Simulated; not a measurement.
# VN, PBEsol with spin-orbit coupling: a self-consistent calculation at fixed positions

Program: an electronic-structure code (development build), plane waves with its own PAW datasets. The cell is strained, with displaced atoms. It was generated, and needn't be a real material.

## Input

Lengths are in Å, energies in eV and positions fractional. Keys for the starting density, mixing and convergence are left out.

```yaml
crystal:
  lattice:
    - [0.029387, 2.110538, 2.148659]
    - [2.060204, 0.060258, 2.117787]
    - [2.073997, 2.093458, 0.046466]
  atoms:
    - { symbol: V, position: [0.49767, 0.542426, 0.470141], spin: 2, spin_axis: [0.70371, 0.71031, 0.01577] }
    - { symbol: "N", position: [0.015055, 0.937751, 0.054167] }
kpoints:
  mp_grid: { grid: [7, 7, 7], shift: [0.5, 0.0, 0.0] }
magnetization:
  noncollinear: true
  spin_orbit: true
scf:
  occupations: { method: fermi_dirac }
hamiltonian:
  pseudopotentials: { kind: paw_fr }
  xc: pbesol
basis:
  ecutwfc: 420
```

## Result

- Free energy: -3265.9346 eV per cell, -1632.9673 eV per atom (its zero depends on the PAW datasets)
- Energy extrapolated to zero smearing: -3265.9073 eV per cell
- Valence electrons: 18
- k-points at the start of the run: 343
- Spin: spinor wavefunctions, with every site's spin moment under 0.01 μB

Electrons near each atom are the smooth valence density's integral over a sphere (radii in Å: V 1.40, N 1.02). The spheres may overlap, only waves up to 11 Å⁻¹ are summed, and the values aren't ionic charges.

| Atom | Electrons |
|---|---|
| V 1 | 13.16 |
| N 2 | 5.08 |

Long-wave Fourier components of the smooth valence density, as its integral over the cell times exp(-iG·r), in electrons:

| h k l | d, Å | Re | Im |
|---|---|---|---|
| 1 1 1 | 2.451 | -4.25 | 0.33 |
| 1 0 0 | 2.405 | -4.21 | -0.37 |
| 0 0 1 | 2.380 | -4.21 | -2.23 |
| 0 1 0 | 2.359 | -4.11 | 2.86 |
| 1 1 0 | 2.109 | 8.02 | -0.85 |
| 1 0 1 | 2.071 | 7.77 | 0.26 |
| 0 1 1 | 2.052 | 7.99 | -0.35 |
| 2 1 1 | 1.505 | 4.75 | -0.34 |
| 1 2 1 | 1.476 | 4.35 | -0.81 |
| 1 1 2 | 1.473 | 4.46 | 0.05 |
| 1 0 -1 | 1.466 | 4.45 | -0.36 |
| 0 1 -1 | 1.451 | 3.82 | -0.86 |
| 1 -1 0 | 1.443 | 4.11 | 0.49 |
| 2 2 1 | 1.284 | -1.98 | 0.95 |

This state isn't known to be the ground state.
